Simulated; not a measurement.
# Sc8As8, PBE: a self-consistent calculation at fixed positions

Program: an electronic-structure code (development build), plane waves with its own PAW datasets. The cell is strained, with displaced atoms. It was generated, and needn't be a real material.

## Input

Lengths are in Å, energies in eV and positions fractional. Keys for the starting density, mixing and convergence are left out.

```yaml
crystal:
  lattice:
    - [-5.564018, -5.531847, 0.037139]
    - [2.761665, -0.035365, 8.162985]
    - [-5.487835, -0.113322, 5.430158]
  atoms:
    - { symbol: Sc, position: [0.003426, 0.008951, 0.00351] }
    - { symbol: Sc, position: [0.496631, 0.999701, 0.495108] }
    - { symbol: Sc, position: [0.999705, 0.004675, 0.501913] }
    - { symbol: Sc, position: [0.015365, 0.509643, 0.236679] }
    - { symbol: Sc, position: [0.50474, 0.999009, 0.009132] }
    - { symbol: Sc, position: [0.494373, 0.482699, 0.748374] }
    - { symbol: Sc, position: [0.002825, 0.493861, 0.751051] }
    - { symbol: Sc, position: [0.508177, 0.505823, 0.246875] }
    - { symbol: As, position: [0.508866, 0.254117, 0.124193] }
    - { symbol: As, position: [0.017506, 0.263916, 0.594834] }
    - { symbol: As, position: [0.49932, 0.248587, 0.617814] }
    - { symbol: As, position: [0.514286, 0.759349, 0.358484] }
    - { symbol: As, position: [0.000107, 0.238995, 0.132687] }
    - { symbol: As, position: [0.997292, 0.743946, 0.870305] }
    - { symbol: As, position: [0.487168, 0.737585, 0.888152] }
    - { symbol: As, position: [0.998358, 0.750136, 0.375028] }
kpoints:
  mp_grid: { grid: [4, 3, 4], shift: [0.5, 0.5, 0.5] }
magnetization:
  spin_polarized: false
scf:
  occupations: { method: fermi_dirac }
  lower_state_search: "off"
hamiltonian:
  pseudopotentials: { kind: paw }
  xc: pbe
basis:
  ecutwfc: 420
```

## Result

- Free energy: -55957.1949 eV per cell, -3497.3247 eV per atom (its zero depends on the PAW datasets)
- Energy extrapolated to zero smearing: -55957.1571 eV per cell
- Valence electrons: 208
- k-points at the start of the run: 24
- Spin: not polarised

Electrons near each atom are the smooth valence density's integral over a sphere (radii in Å: Sc 1.40, As 1.40). The spheres may overlap, only waves up to 11 Å⁻¹ are summed, and the values aren't ionic charges.

| Atom | Electrons |
|---|---|
| Sc 1 | 9.59 |
| Sc 2 | 9.58 |
| Sc 3 | 9.58 |
| Sc 4 | 9.61 |
| Sc 5 | 9.53 |
| Sc 6 | 9.55 |
| Sc 7 | 9.55 |
| Sc 8 | 9.63 |
| As 9 | 14.30 |
| As 10 | 14.31 |
| As 11 | 14.30 |
| As 12 | 14.33 |
| As 13 | 14.33 |
| As 14 | 14.28 |
| As 15 | 14.26 |
| As 16 | 14.26 |

Long-wave Fourier components of the smooth valence density, as its integral over the cell times exp(-iG·r), in electrons:

| h k l | d, Å | Re | Im |
|---|---|---|---|
| 1 0 1 | 6.667 | 0.08 | 1.21 |
| 0 1 1 | 6.517 | -0.39 | 0.19 |
| 1 -1 0 | 6.334 | 1.04 | 0.77 |
| 0 1 0 | 6.303 | -1.18 | -1.17 |
| 1 0 0 | 5.463 | 0.02 | -1.29 |
| 1 1 1 | 5.061 | 0.73 | -0.56 |
| 0 0 1 | 4.953 | -0.07 | -4.91 |
| 1 -1 1 | 4.214 | 2.92 | 0.56 |
| 0 2 1 | 4.201 | -1.12 | -2.73 |
| 1 -2 0 | 3.872 | 0.18 | 2.70 |
| 1 1 2 | 3.859 | 0.31 | -3.91 |
| 2 0 1 | 3.746 | -4.93 | -1.67 |
| 2 -1 1 | 3.745 | 2.45 | -4.00 |
| 1 -2 -1 | 3.665 | 2.60 | 1.51 |

This state isn't known to be the ground state.
